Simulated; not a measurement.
# HoRh2SnSi, r2SCAN: a self-consistent calculation at fixed positions

Program: an electronic-structure code (development build), plane waves with its own PAW datasets. The cell is a crystal's, with a point defect. It was generated, and needn't be a real material.

## Input

Lengths are in Å, energies in eV and positions fractional. Keys for the starting density, mixing and convergence are left out.

```yaml
crystal:
  lattice:
    - [0.043216, 4.292806, -0.017725]
    - [4.065217, 0.043216, 0.204537]
    - [1.802302, 2.189842, -5.087329]
  atoms:
    - { symbol: Ho, position: [0.027899, 0.002995, 0.019549] }
    - { symbol: Rh, position: [0.749279, 0.24172, 0.491538] }
    - { symbol: Rh, position: [0.193849, 0.721865, 0.529319] }
    - { symbol: Sn, position: [0.363239, 0.39638, 0.2596] }
    - { symbol: Si, position: [0.646737, 0.601855, 0.757321] }
kpoints:
  mp_grid: { grid: [5, 5, 4], shift: [0.5, 0.0, 0.5] }
magnetization:
  spin_polarized: false
scf:
  occupations: { method: fermi_dirac }
  lower_state_search: standard
hamiltonian:
  pseudopotentials: { kind: paw }
  xc: r2scan
basis:
  ecutwfc: 500
```

## Result

- Free energy: -30838.8417 eV per cell, -6167.7683 eV per atom (its zero depends on the PAW datasets)
- Energy extrapolated to zero smearing: -30838.6345 eV per cell
- Valence electrons: 73
- k-points at the start of the run: 50
- Spin: not polarised

Electrons near each atom are the smooth valence density's integral over a sphere (radii in Å: Ho 1.40, Rh 1.40, Sn 1.40, Si 1.40). The spheres may overlap, only waves up to 11 Å⁻¹ are summed, and the values aren't ionic charges.

| Atom | Electrons |
|---|---|
| Ho 1 | 18.89 |
| Rh 2 | 16.58 |
| Rh 3 | 16.73 |
| Sn 4 | 12.99 |
| Si 5 | 3.83 |

Long-wave Fourier components of the smooth valence density, as its integral over the cell times exp(-iG·r), in electrons:

| h k l | d, Å | Re | Im |
|---|---|---|---|
| 0 0 1 | 5.161 | -11.7 | -8.99 |
| 1 0 1 | 3.977 | 4.96 | 1.01 |
| 1 0 0 | 3.949 | 12.4 | -8.01 |
| 0 1 0 | 3.904 | 4.72 | -5.36 |
| 0 1 1 | 3.649 | 7.33 | 4.33 |
| 1 1 1 | 2.977 | 1.19 | -10.1 |
| 1 -1 0 | 2.915 | 0.99 | -2.07 |
| 0 1 -1 | 2.760 | 21.7 | -3.11 |
| 1 0 2 | 2.698 | 16.1 | -0.85 |
| 1 0 -1 | 2.672 | 13.4 | -6.01 |
| 1 1 0 | 2.656 | 30.4 | 9.61 |
| 1 -1 1 | 2.627 | 32.0 | -9.89 |
| 0 0 2 | 2.581 | 21.8 | -4.36 |
| 1 1 2 | 2.509 | 27.3 | -8.30 |

This state isn't known to be the ground state.
